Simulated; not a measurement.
# Ba4Ni4F4, PBE: a self-consistent calculation at fixed positions

Program: an electronic-structure code (development build), plane waves with its own PAW datasets. The cell is disordered. It was generated, and needn't be a real material.

## Input

Lengths are in Å, energies in eV and positions fractional. Keys for the starting density, mixing and convergence are left out.

```yaml
crystal:
  lattice:
    - [6.853481, -0.947332, 1.373257]
    - [-0.975403, 5.398134, -0.586123]
    - [-0.036111, 0.243558, 8.142224]
  atoms:
    - { symbol: Ba, position: [0.980276, 0.272403, 0.143042] }
    - { symbol: Ba, position: [0.853997, 0.762375, 0.45427] }
    - { symbol: Ba, position: [0.368774, 0.236922, 0.453191] }
    - { symbol: Ba, position: [0.656557, 0.566528, 0.960313] }
    - { symbol: Ni, position: [0.267718, 0.847783, 0.152017] }
    - { symbol: Ni, position: [0.065908, 0.38195, 0.756172] }
    - { symbol: Ni, position: [0.728297, 0.229951, 0.633526] }
    - { symbol: Ni, position: [0.289993, 0.891392, 0.831769] }
    - { symbol: F, position: [0.195904, 0.738654, 0.565911] }
    - { symbol: F, position: [0.037429, 0.408124, 0.495672] }
    - { symbol: F, position: [0.068595, 0.979918, 0.709345] }
    - { symbol: F, position: [0.675493, 0.048957, 0.873977] }
kpoints:
  mp_grid: { grid: [3, 4, 3], shift: [0.5, 0.0, 0.0] }
magnetization:
  spin_polarized: false
scf:
  occupations: { method: fermi_dirac }
  lower_state_search: "off"
hamiltonian:
  pseudopotentials: { kind: paw }
  xc: pbe
basis:
  ecutwfc: 420
```

## Result

- Free energy: -50387.7338 eV per cell, -4198.9778 eV per atom (its zero depends on the PAW datasets)
- Energy extrapolated to zero smearing: -50387.5077 eV per cell
- Valence electrons: 140
- k-points at the start of the run: 19
- Spin: not polarised

Electrons near each atom are the smooth valence density's integral over a sphere (radii in Å: Ba 1.40, Ni 1.38, F 0.96). The spheres may overlap, only waves up to 11 Å⁻¹ are summed, and the values aren't ionic charges.

| Atom | Electrons |
|---|---|
| Ba 1 | 7.38 |
| Ba 2 | 7.39 |
| Ba 3 | 7.39 |
| Ba 4 | 7.32 |
| Ni 5 | 17.20 |
| Ni 6 | 17.18 |
| Ni 7 | 17.31 |
| Ni 8 | 17.02 |
| F 9 | 6.67 |
| F 10 | 6.69 |
| F 11 | 6.66 |
| F 12 | 6.64 |

Long-wave Fourier components of the smooth valence density, as its integral over the cell times exp(-iG·r), in electrons:

| h k l | d, Å | Re | Im |
|---|---|---|---|
| 0 0 1 | 8.002 | -5.08 | 35.7 |
| 1 0 0 | 6.575 | 21.7 | -20.3 |
| 1 0 1 | 5.569 | -16.7 | -1.35 |
| 0 1 0 | 5.219 | 12.9 | -5.59 |
| 1 -1 0 | 4.913 | -46.3 | -4.17 |
| 1 0 -1 | 4.700 | -6.94 | -20.6 |
| 1 -1 1 | 4.485 | -11.6 | -17.7 |
| 0 1 -1 | 4.406 | -5.76 | 14.8 |
| 0 1 1 | 4.338 | 28.3 | 19.4 |
| 0 0 2 | 4.001 | -12.7 | -13.2 |
| 1 -1 -1 | 3.942 | 5.95 | 17.2 |
| 1 0 2 | 3.712 | -10.6 | 6.20 |
| 1 1 0 | 3.574 | 15.9 | -22.5 |
| 1 1 1 | 3.367 | 5.65 | -19.7 |

This state isn't known to be the ground state.
